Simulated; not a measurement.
# Sr3V2O8, r2SCAN: a self-consistent calculation at fixed positions

Program: an electronic-structure code (development build), plane waves with its own PAW datasets. The cell is strained, with displaced atoms. It was generated, and needn't be a real material.

## Input

Lengths are in Å, energies in eV and positions fractional. Keys for the starting density, mixing and convergence are left out.

```yaml
crystal:
  lattice:
    - [2.91810764, 1.74422849, 6.93006046]
    - [-2.82250268, 1.72741605, 6.89402495]
    - [0.03324246, -3.18131313, 6.84172252]
  atoms:
    - { symbol: Sr, position: [0.02563816, 0.97112471, 0.99388635] }
    - { symbol: Sr, position: [0.79249539, 0.81399986, 0.79118659] }
    - { symbol: Sr, position: [0.23164794, 0.22087286, 0.16025274] }
    - { symbol: V, position: [0.58190993, 0.61153841, 0.59969438] }
    - { symbol: V, position: [0.42192463, 0.39523446, 0.40636958] }
    - { symbol: O, position: [0.6787001, 0.66802961, 0.68130826] }
    - { symbol: O, position: [0.31534602, 0.33712, 0.33580807] }
    - { symbol: O, position: [0.74362618, 0.21230118, 0.72115274] }
    - { symbol: O, position: [0.73725208, 0.70625497, 0.25184125] }
    - { symbol: O, position: [0.23309277, 0.71188997, 0.75786844] }
    - { symbol: O, position: [0.2892609, 0.76103626, 0.24329578] }
    - { symbol: O, position: [0.75842446, 0.28712276, 0.25091249] }
    - { symbol: O, position: [0.27975724, 0.26584537, 0.74642603] }
kpoints:
  mp_grid: { grid: [4, 4, 4], shift: [0.5, 0.5, 0.0] }
magnetization:
  spin_polarized: false
scf:
  occupations: { method: gaussian, width: 0.0128 }
  lower_state_search: "off"
hamiltonian:
  pseudopotentials: { kind: paw }
  xc: r2scan
basis:
  ecutwfc: 500
```

## Result

- Free energy: -21066.1307 eV per cell, -1620.4716 eV per atom (its zero depends on the PAW datasets)
- Energy extrapolated to zero smearing: -21066.1307 eV per cell
- Valence electrons: 104
- k-points at the start of the run: 32
- Spin: not polarised

Electrons near each atom are the smooth valence density's integral over a sphere (radii in Å: Sr 1.40, V 1.40, O 0.95). The spheres may overlap, only waves up to 11 Å⁻¹ are summed, and the values aren't ionic charges.

| Atom | Electrons |
|---|---|
| Sr 1 | 7.97 |
| Sr 2 | 7.99 |
| Sr 3 | 7.97 |
| V 4 | 14.68 |
| V 5 | 15.65 |
| O 6 | 5.78 |
| O 7 | 5.80 |
| O 8 | 5.63 |
| O 9 | 5.75 |
| O 10 | 5.76 |
| O 11 | 5.71 |
| O 12 | 5.79 |
| O 13 | 5.84 |

Long-wave Fourier components of the smooth valence density, as its integral over the cell times exp(-iG·r), in electrons:

| h k l | d, Å | Re | Im |
|---|---|---|---|
| 1 1 1 | 6.886 | 0.89 | -0.54 |
| 1 0 0 | 4.859 | -15.5 | -0.95 |
| 0 1 0 | 4.813 | -13.9 | 1.11 |
| 0 0 1 | 4.752 | -10.5 | 1.57 |
| 1 1 0 | 4.488 | 7.12 | 1.84 |
| 1 0 1 | 4.454 | 8.95 | -2.28 |
| 0 1 1 | 4.435 | 6.91 | 4.57 |
| 2 1 1 | 3.627 | -12.8 | 0.19 |
| 1 2 1 | 3.578 | -17.4 | 2.41 |
| 1 1 2 | 3.511 | -17.3 | 0.98 |
| 2 2 2 | 3.443 | -22.4 | -0.80 |
| 2 2 1 | 3.208 | 19.1 | -3.02 |
| 2 1 2 | 3.165 | 22.5 | -0.12 |
| 1 2 2 | 3.139 | 20.6 | -1.50 |

This state isn't known to be the ground state.
